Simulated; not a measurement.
# ON2, PBE: a self-consistent calculation at fixed positions

Program: an electronic-structure code (development build), plane waves with its own PAW datasets. The system is an isolated atom, molecule or cluster in a periodic box.

## Input

Lengths are in Å, energies in eV and positions fractional. Keys for the starting density, mixing and convergence are left out.

```yaml
crystal:
  lattice:
    - [12.935042, 0.0, 0.0]
    - [0.0, 12.935042, 0.0]
    - [0.0, 0.0, 12.935042]
  atoms:
    - { symbol: O, position: [0.5, 0.5, 0.5] }
    - { symbol: "N", position: [0.574774082, 0.5, 0.551873063] }
    - { symbol: "N", position: [0.425225918, 0.5, 0.551873063] }
kpoints:
  mp_grid: { grid: [1, 1, 1], shift: [0.0, 0.0, 0.0] }
magnetization:
  spin_polarized: false
scf:
  occupations: { method: fermi_dirac, width: 0.0431 }
  lower_state_search: "off"
hamiltonian:
  pseudopotentials: { kind: paw }
  xc: pbe
basis:
  ecutwfc: 420
```

## Result

- Free energy: -1325.1496 eV per cell, -441.7165 eV per atom (its zero depends on the PAW datasets)
- Energy extrapolated to zero smearing: -1325.1495 eV per cell
- Valence electrons: 16
- k-points at the start of the run: 1
- Spin: not polarised

Electrons near each atom are the smooth valence density's integral over a sphere (radii in Å: O 0.95, N 1.02). The spheres may overlap, only waves up to 11 Å⁻¹ are summed, and the values aren't ionic charges.

| Atom | Electrons |
|---|---|
| O 1 | 6.65 |
| N 2 | 5.43 |
| N 3 | 5.43 |

Long-wave Fourier components of the smooth valence density, as its integral over the cell times exp(-iG·r), in electrons:

| h k l | d, Å | Re | Im |
|---|---|---|---|
| 0 0 1 | 12.935 | -15.1 | 3.24 |
| 0 1 0 | 12.935 | -15.6 | 0.00 |
| 1 0 0 | 12.935 | -14.5 | 0.00 |
| 0 1 1 | 9.146 | 14.7 | -3.15 |
| 0 1 -1 | 9.146 | 14.7 | 3.15 |
| 1 0 1 | 9.146 | 13.7 | -2.80 |
| 1 0 -1 | 9.146 | 13.7 | 2.80 |
| 1 1 0 | 9.146 | 14.2 | 0.00 |
| 1 -1 0 | 9.146 | 14.2 | 0.00 |
| 1 1 1 | 7.468 | -13.4 | 2.72 |
| 1 1 -1 | 7.468 | -13.4 | -2.72 |
| 1 -1 1 | 7.468 | -13.4 | 2.72 |
| 1 -1 -1 | 7.468 | -13.4 | -2.72 |
| 0 0 2 | 6.468 | 12.6 | -5.63 |

This state isn't known to be the ground state.
